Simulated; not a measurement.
# C2NH5, HSE06: a self-consistent calculation at fixed positions

Program: an electronic-structure code (development build), plane waves with its own PAW datasets. The system is an isolated atom, molecule or cluster in a periodic box.

## Input

Lengths are in Å, energies in eV and positions fractional. Keys for the starting density, mixing and convergence are left out.

```yaml
crystal:
  lattice:
    - [14.291571, 0.0, 0.0]
    - [0.0, 13.832508, 0.0]
    - [0.0, 0.0, 14.577742]
  atoms:
    - { symbol: C, position: [0.539481713, 0.532967849, 0.443235537] }
    - { symbol: "N", position: [0.489318582, 0.457293597, 0.489523506] }
    - { symbol: C, position: [0.443447445, 0.480114042, 0.565203157] }
    - { symbol: H, position: [0.576896229, 0.579450479, 0.490041049] }
    - { symbol: H, position: [0.592959061, 0.499067546, 0.399050441] }
    - { symbol: H, position: [0.495217514, 0.574285702, 0.404518588] }
    - { symbol: H, position: [0.407040939, 0.420549521, 0.600949559] }
    - { symbol: H, position: [0.442281509, 0.545703771, 0.589913633] }
kpoints:
  mp_grid: { grid: [1, 1, 1], shift: [0, 0, 0] }
magnetization:
  spin_polarized: false
scf:
  occupations: { method: fermi_dirac, width: 0.0118 }
hamiltonian:
  pseudopotentials: { kind: paw }
  xc: hse06
total_charge: -1
basis:
  ecutwfc: 420
```

## Result

- Free energy: -965.8188 eV per cell, -120.7273 eV per atom (its zero depends on the PAW datasets)
- Valence electrons: 19
- k-points at the start of the run: 1
- Spin: not polarised

Electrons near each atom are the smooth valence density's integral over a sphere (radii in Å: C 1.06, N 1.02, H 0.66). The spheres may overlap, only waves up to 11 Å⁻¹ are summed, and the values aren't ionic charges.

| Atom | Electrons |
|---|---|
| C 1 | 4.84 |
| N 2 | 5.34 |
| C 3 | 4.75 |
| H 4 | 0.90 |
| H 5 | 0.87 |
| H 6 | 0.97 |
| H 7 | 0.86 |
| H 8 | 1.04 |

Long-wave Fourier components of the smooth valence density, as its integral over the cell times exp(-iG·r), in electrons:

| h k l | d, Å | Re | Im |
|---|---|---|---|
| 0 0 1 | 14.578 | -16.3 | -0.21 |
| 1 0 0 | 14.292 | -16.8 | -0.62 |
| 0 1 0 | 13.832 | -16.9 | -0.31 |
| 1 0 1 | 10.205 | 16.9 | 0.84 |
| 1 0 -1 | 10.205 | 13.7 | 0.17 |
| 0 1 1 | 10.034 | 16.1 | 0.67 |
| 0 1 -1 | 10.034 | 14.6 | 0.16 |
| 1 1 0 | 9.939 | 14.9 | 0.95 |
| 1 -1 0 | 9.939 | 16.6 | 0.21 |
| 1 1 1 | 8.212 | -15.8 | -1.30 |
| 1 1 -1 | 8.212 | -11.4 | -0.53 |
| 1 -1 1 | 8.212 | -15.9 | -0.32 |
| 1 -1 -1 | 8.212 | -14.2 | 0.18 |
| 0 0 2 | 7.289 | 12.1 | 0.60 |

This state isn't known to be the ground state.
